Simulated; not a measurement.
# Ce4As4Au4, r2SCAN: a self-consistent calculation at fixed positions

Program: an electronic-structure code (development build), plane waves with its own PAW datasets. The cell is a known structure type with other elements put in, at an estimated volume. It was generated, and needn't be a real material.

## Input

Lengths are in Å, energies in eV and positions fractional. Keys for the starting density, mixing and convergence are left out.

```yaml
crystal:
  lattice:
    - [7.223667, 0.0, 0.0]
    - [0.0, 3.851127, 0.0]
    - [0.0, 0.0, 9.475455]
  atoms:
    - { symbol: Ce, position: [0.22492, 0.25, 0.34263] }
    - { symbol: Ce, position: [0.27508, 0.75, 0.84263] }
    - { symbol: Ce, position: [0.72492, 0.25, 0.15737] }
    - { symbol: Ce, position: [0.77508, 0.75, 0.65737] }
    - { symbol: As, position: [0.09161, 0.25, 0.03882] }
    - { symbol: As, position: [0.40839, 0.75, 0.53882] }
    - { symbol: As, position: [0.59161, 0.25, 0.46118] }
    - { symbol: As, position: [0.90839, 0.75, 0.96118] }
    - { symbol: Au, position: [0.0901, 0.25, 0.6496] }
    - { symbol: Au, position: [0.4099, 0.75, 0.1496] }
    - { symbol: Au, position: [0.5901, 0.25, 0.8504] }
    - { symbol: Au, position: [0.9099, 0.75, 0.3504] }
kpoints:
  mp_grid: { grid: [3, 5, 2], shift: [0.5, 0.5, 0.5] }
magnetization:
  spin_polarized: false
scf:
  occupations: { method: fermi_dirac }
  lower_state_search: standard
hamiltonian:
  pseudopotentials: { kind: paw }
  xc: r2scan
basis:
  ecutwfc: 500
```

## Result

- Free energy: -98479.1428 eV per cell, -8206.5952 eV per atom (its zero depends on the PAW datasets)
- Energy extrapolated to zero smearing: -98478.8179 eV per cell
- Valence electrons: 184
- k-points at the start of the run: 6
- Spin: not polarised

Electrons near each atom are the smooth valence density's integral over a sphere (radii in Å: Ce 1.40, As 1.40, Au 1.40). The spheres may overlap, only waves up to 11 Å⁻¹ are summed, and the values aren't ionic charges.

| Atom | Electrons |
|---|---|
| Ce 1 | 9.41 |
| Ce 2 | 9.41 |
| Ce 3 | 9.41 |
| Ce 4 | 9.41 |
| As 5 | 14.32 |
| As 6 | 14.32 |
| As 7 | 14.32 |
| As 8 | 14.32 |
| Au 9 | 17.97 |
| Au 10 | 17.97 |
| Au 11 | 17.97 |
| Au 12 | 17.97 |

Long-wave Fourier components of the smooth valence density, as the integral over the cell of the density times exp(-iG·r), in electrons:

| h k l | d, Å | Re | Im |
|---|---|---|---|
| 1 0 1 | 5.745 | 7.21 | 0.00 |
| 1 0 -1 | 5.745 | 7.21 | 0.00 |
| 0 0 2 | 4.738 | 13.0 | 0.00 |
| 1 0 2 | 3.962 | -16.9 | 0.00 |
| 1 0 -2 | 3.962 | 16.9 | 0.00 |
| 2 0 0 | 3.612 | 18.6 | 0.00 |
| 0 1 1 | 3.568 | 12.9 | 0.00 |
| 0 1 -1 | 3.568 | -12.9 | 0.00 |
| 2 0 1 | 3.375 | 22.6 | 0.00 |
| 2 0 -1 | 3.375 | -22.6 | 0.00 |
| 1 1 1 | 3.199 | 4.27 | 0.00 |
| 1 1 -1 | 3.199 | 4.27 | 0.00 |
| 1 -1 1 | 3.199 | -4.27 | 0.00 |
| 1 -1 -1 | 3.199 | -4.27 | 0.00 |

This state isn't known to be the ground state. Spin polarisation was switched off, and a magnetic state may lie much lower.
